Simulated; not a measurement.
# C2Cl2O4Pb2, PBE: a self-consistent calculation at fixed positions

Program: an electronic-structure code (development build), plane waves with its own PAW datasets. The cell is strained, with displaced atoms. It was generated, and needn't be a real material.

## Input

Lengths are in Å, energies in eV and positions fractional. Keys for the starting density, mixing and convergence are left out.

```yaml
crystal:
  lattice:
    - [2.890061, 2.826933, -0.125351]
    - [2.973329, -2.91119, -0.047681]
    - [1.121118, 0.111925, -9.188597]
  atoms:
    - { symbol: C, position: [0.614639, 0.348085, 0.519024] }
    - { symbol: C, position: [0.361734, 0.65313, 0.505981] }
    - { symbol: Cl, position: [0.232923, 0.267875, 0.876259] }
    - { symbol: Cl, position: [0.702795, 0.70685, 0.123667] }
    - { symbol: O, position: [0.821198, 0.321064, 0.606542] }
    - { symbol: O, position: [0.643769, 0.245851, 0.387126] }
    - { symbol: O, position: [0.200705, 0.649104, 0.391199] }
    - { symbol: O, position: [0.340301, 0.797035, 0.60654] }
    - { symbol: Pb, position: [0.770948, 0.78229, 0.787073] }
    - { symbol: Pb, position: [0.258419, 0.235004, 0.212467] }
kpoints:
  mp_grid: { grid: [5, 4, 2], shift: [0.0, 0.5, 0.5] }
magnetization:
  spin_polarized: false
scf:
  occupations: { method: fermi_dirac }
  lower_state_search: "off"
hamiltonian:
  pseudopotentials: { kind: paw }
  xc: pbe
basis:
  ecutwfc: 420
```

## Result

- Free energy: -28743.4542 eV per cell, -2874.3454 eV per atom (its zero depends on the PAW datasets)
- Energy extrapolated to zero smearing: -28743.4542 eV per cell
- Valence electrons: 74
- k-points at the start of the run: 20
- Spin: not polarised

Electrons near each atom are the smooth valence density's integral over a sphere (radii in Å: C 1.06, Cl 1.28, O 0.95, Pb 1.40). The spheres may overlap, only waves up to 11 Å⁻¹ are summed, and the values aren't ionic charges.

| Atom | Electrons |
|---|---|
| C 1 | 5.41 |
| C 2 | 5.85 |
| Cl 3 | 6.23 |
| Cl 4 | 6.24 |
| O 5 | 5.98 |
| O 6 | 5.88 |
| O 7 | 5.87 |
| O 8 | 6.16 |
| Pb 9 | 11.76 |
| Pb 10 | 11.82 |

Long-wave Fourier components of the smooth valence density, as its integral over the cell times exp(-iG·r), in electrons:

| h k l | d, Å | Re | Im |
|---|---|---|---|
| 0 0 1 | 9.149 | -10.2 | 0.27 |
| 0 0 2 | 4.574 | -7.87 | -0.79 |
| 0 1 0 | 4.145 | -5.89 | -1.07 |
| 1 0 0 | 4.012 | -6.06 | -1.14 |
| 0 1 1 | 3.906 | -6.75 | 2.86 |
| 1 0 1 | 3.855 | -7.32 | 3.95 |
| 0 1 -1 | 3.657 | 16.6 | -2.19 |
| 1 0 -1 | 3.517 | 16.0 | -2.52 |
| 1 0 2 | 3.221 | -2.44 | 1.25 |
| 0 1 2 | 3.214 | -4.11 | -0.26 |
| 0 0 3 | 3.050 | -10.5 | 1.20 |
| 0 1 -2 | 2.946 | -5.96 | 0.80 |
| 1 1 0 | 2.898 | -4.61 | 0.10 |
| 1 1 1 | 2.892 | -16.3 | -0.74 |

This state isn't known to be the ground state.
